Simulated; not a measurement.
# F6CrRb2K, PBE: a self-consistent calculation at fixed positions

Program: an electronic-structure code (development build), plane waves with its own PAW datasets. The cell is a crystal's, with a point defect. It was generated, and needn't be a real material.

## Input

Lengths are in Å, energies in eV and positions fractional. Keys for the starting density, mixing and convergence are left out.

```yaml
crystal:
  lattice:
    - [-0.026482, 4.421381, 4.351298]
    - [4.268762, -0.018031, 4.342846]
    - [4.31969, 4.463858, -0.068959]
  atoms:
    - { symbol: F, position: [0.796791, 0.193081, 0.201747] }
    - { symbol: F, position: [0.221275, 0.793093, 0.235279] }
    - { symbol: F, position: [0.22994, 0.777528, 0.763161] }
    - { symbol: F, position: [0.76379, 0.218066, 0.797775] }
    - { symbol: Cr, position: [0.195015, 0.193719, 0.795311] }
    - { symbol: F, position: [0.797348, 0.773898, 0.207788] }
    - { symbol: Rb, position: [0.262688, 0.251422, 0.244256] }
    - { symbol: Rb, position: [0.729604, 0.739039, 0.780433] }
    - { symbol: K, position: [0.488508, 0.508109, 0.508134] }
    - { symbol: F, position: [0.009041, 0.014483, 0.968398] }
kpoints:
  mp_grid: { grid: [4, 4, 4], shift: [0.0, 0.0, 0.5] }
magnetization:
  spin_polarized: false
scf:
  occupations: { method: fermi_dirac }
  lower_state_search: "off"
hamiltonian:
  pseudopotentials: { kind: paw }
  xc: pbe
basis:
  ecutwfc: 420
```

## Result

- Free energy: -16293.3345 eV per cell, -1629.3334 eV per atom (its zero depends on the PAW datasets)
- Energy extrapolated to zero smearing: -16293.1544 eV per cell
- Valence electrons: 83
- k-points at the start of the run: 32
- Spin: not polarised

Electrons near each atom are the smooth valence density's integral over a sphere (radii in Å: F 0.96, Cr 1.40, Rb 1.40, K 1.40). The spheres may overlap, only waves up to 11 Å⁻¹ are summed, and the values aren't ionic charges.

| Atom | Electrons |
|---|---|
| F 1 | 6.62 |
| F 2 | 6.64 |
| F 3 | 6.66 |
| F 4 | 6.65 |
| Cr 5 | 14.01 |
| F 6 | 6.64 |
| Rb 7 | 7.46 |
| Rb 8 | 7.47 |
| K 9 | 8.03 |
| F 10 | 6.73 |

Long-wave Fourier components of the smooth valence density, as its integral over the cell times exp(-iG·r), in electrons:

| h k l | d, Å | Re | Im |
|---|---|---|---|
| 0 0 1 | 5.119 | 10.7 | 6.22 |
| 1 0 0 | 5.054 | 8.30 | -5.66 |
| 0 1 0 | 5.039 | 10.3 | -4.26 |
| 1 1 1 | 5.013 | 9.96 | -3.29 |
| 1 0 1 | 4.451 | 18.8 | 3.10 |
| 1 1 0 | 4.381 | 12.0 | -5.66 |
| 0 1 1 | 4.307 | 19.6 | -1.97 |
| 0 1 -1 | 3.144 | 7.10 | -5.01 |
| 1 1 2 | 3.104 | 13.6 | 1.54 |
| 2 1 1 | 3.101 | 7.46 | -3.00 |
| 1 0 -1 | 3.099 | 7.23 | 1.13 |
| 1 -1 0 | 3.087 | 13.9 | 0.67 |
| 1 2 1 | 3.044 | 8.24 | -8.79 |
| 1 0 2 | 2.691 | -0.94 | 6.49 |

This state isn't known to be the ground state.
